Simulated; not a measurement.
# YEuS2, HSE06: a self-consistent calculation at fixed positions

Program: an electronic-structure code (development build), plane waves with its own PAW datasets. The cell is a known structure type with other elements put in, at an estimated volume. It was generated, and needn't be a real material.

## Input

Lengths are in Å, energies in eV and positions fractional. Keys for the starting density, mixing and convergence are left out.

```yaml
crystal:
  lattice:
    - [4.092602, 0.0, 0.0]
    - [-2.046301, 3.5443, 0.0]
    - [-2.046301, 1.181433, 6.843389]
  atoms:
    - { symbol: "Y", position: [0.5, 0.5, 0.5] }
    - { symbol: Eu, position: [0.0, 0.0, 0.0], spin: 7.0 }
    - { symbol: S, position: [0.2426, 0.7574, 0.7278] }
    - { symbol: S, position: [0.7574, 0.2426, 0.2722] }
kpoints:
  mp_grid: { grid: [3, 3, 2], shift: [0, 0, 0] }
magnetization:
  spin_polarized: true
scf:
  occupations: { method: fermi_dirac }
hamiltonian:
  pseudopotentials: { kind: paw }
  xc: hse06
basis:
  ecutwfc: 420
```

## Result

The hybrid ran on the mesh above. Its free energy and density were then corrected to a 5×5×3 mesh, by adding the change that a PBE run showed between the two meshes.

- Free energy: -14433.8645 eV per cell, -3608.4661 eV per atom (its zero depends on the PAW datasets)
- Valence electrons: 40
- k-points at the start of the run: 8
- Spin: collinear
- Total spin moment of the cell: about 7.1 μB

Electrons near each atom are the smooth valence density's integral over a sphere (radii in Å: Y 1.40, Eu 1.40, S 1.32). The spheres may overlap, only waves up to 11 Å⁻¹ are summed, and the values aren't ionic charges. The spin moments are the program's own, from other spheres that don't overlap.

| Atom | Electrons | Spin moment, μB |
|---|---|---|
| Y 1 | 8.77 | -0.03 |
| Eu 2 | 14.86 | 6.90 |
| S 3 | 5.41 | -0.02 |
| S 4 | 5.41 | -0.02 |

Long-wave Fourier components of the smooth valence density, as its integral over the cell times exp(-iG·r), in electrons:

| h k l | d, Å | Re | Im |
|---|---|---|---|
| 0 0 1 | 6.843 | 4.25 | 0.00 |
| 0 1 0 | 3.493 | 5.27 | 0.00 |
| 1 0 0 | 3.493 | 5.27 | 0.00 |
| 1 -1 -1 | 3.493 | 5.27 | 0.00 |
| 0 0 2 | 3.422 | 10.5 | 0.00 |
| 0 1 1 | 3.350 | 10.2 | 0.00 |
| 1 0 -1 | 3.350 | 10.2 | 0.00 |
| 1 -1 0 | 3.350 | 10.2 | 0.00 |
| 0 1 -1 | 2.917 | 19.6 | 0.00 |
| 1 0 1 | 2.917 | 19.6 | 0.00 |
| 1 -1 -2 | 2.917 | 19.6 | 0.00 |
| 1 0 -2 | 2.683 | 5.29 | 0.00 |
| 0 1 2 | 2.683 | 5.29 | 0.00 |
| 1 -1 1 | 2.683 | 5.29 | 0.00 |

This state isn't known to be the ground state.
